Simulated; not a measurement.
# RbSe, r2SCAN: a self-consistent calculation at fixed positions

Program: an electronic-structure code (development build), plane waves with its own PAW datasets. The cell is a known structure type with other elements put in, at an estimated volume. It was generated, and needn't be a real material.

## Input

Lengths are in Å, energies in eV and positions fractional. Keys for the starting density, mixing and convergence are left out.

```yaml
crystal:
  lattice:
    - [0.0, 3.428007, 3.428007]
    - [3.428007, 0.0, 3.428007]
    - [3.428007, 3.428007, 0.0]
  atoms:
    - { symbol: Rb, position: [0.0, 0.0, 0.0] }
    - { symbol: Se, position: [0.5, 0.5, 0.5] }
kpoints:
  mp_grid: { grid: [5, 5, 5], shift: [0.0, 0.0, 0.0] }
magnetization:
  spin_polarized: false
scf:
  occupations: { method: fermi_dirac }
  lower_state_search: "off"
hamiltonian:
  pseudopotentials: { kind: paw }
  xc: r2scan
basis:
  ecutwfc: 500
```

## Result

- Free energy: -8757.2295 eV per cell, -4378.6148 eV per atom (its zero depends on the PAW datasets)
- Energy extrapolated to zero smearing: -8757.1407 eV per cell
- Valence electrons: 25
- k-points at the start of the run: 10
- Spin: not polarised

Electrons near each atom are the smooth valence density's integral over a sphere (radii in Å: Rb 1.40, Se 1.40). The spheres may overlap, only waves up to 11 Å⁻¹ are summed, and the values aren't ionic charges.

| Atom | Electrons |
|---|---|
| Rb 1 | 7.48 |
| Se 2 | 14.81 |

Long-wave Fourier components of the smooth valence density, as the integral over the cell of the density times exp(-iG·r), in electrons:

| h k l | d, Å | Re | Im |
|---|---|---|---|
| 0 0 1 | 3.958 | -7.14 | 0.00 |
| 0 1 0 | 3.958 | -7.14 | 0.00 |
| 1 0 0 | 3.958 | -7.14 | 0.00 |
| 1 1 1 | 3.958 | -7.14 | 0.00 |
| 0 1 1 | 3.428 | 16.7 | 0.00 |
| 1 0 1 | 3.428 | 16.7 | 0.00 |
| 1 1 0 | 3.428 | 16.7 | 0.00 |
| 0 1 -1 | 2.424 | 12.2 | 0.00 |
| 1 0 -1 | 2.424 | 12.2 | 0.00 |
| 1 1 2 | 2.424 | 12.2 | 0.00 |
| 1 -1 0 | 2.424 | 12.2 | 0.00 |
| 1 2 1 | 2.424 | 12.2 | 0.00 |
| 2 1 1 | 2.424 | 12.2 | 0.00 |
| 0 1 2 | 2.067 | -5.94 | 0.00 |

This state isn't known to be the ground state.
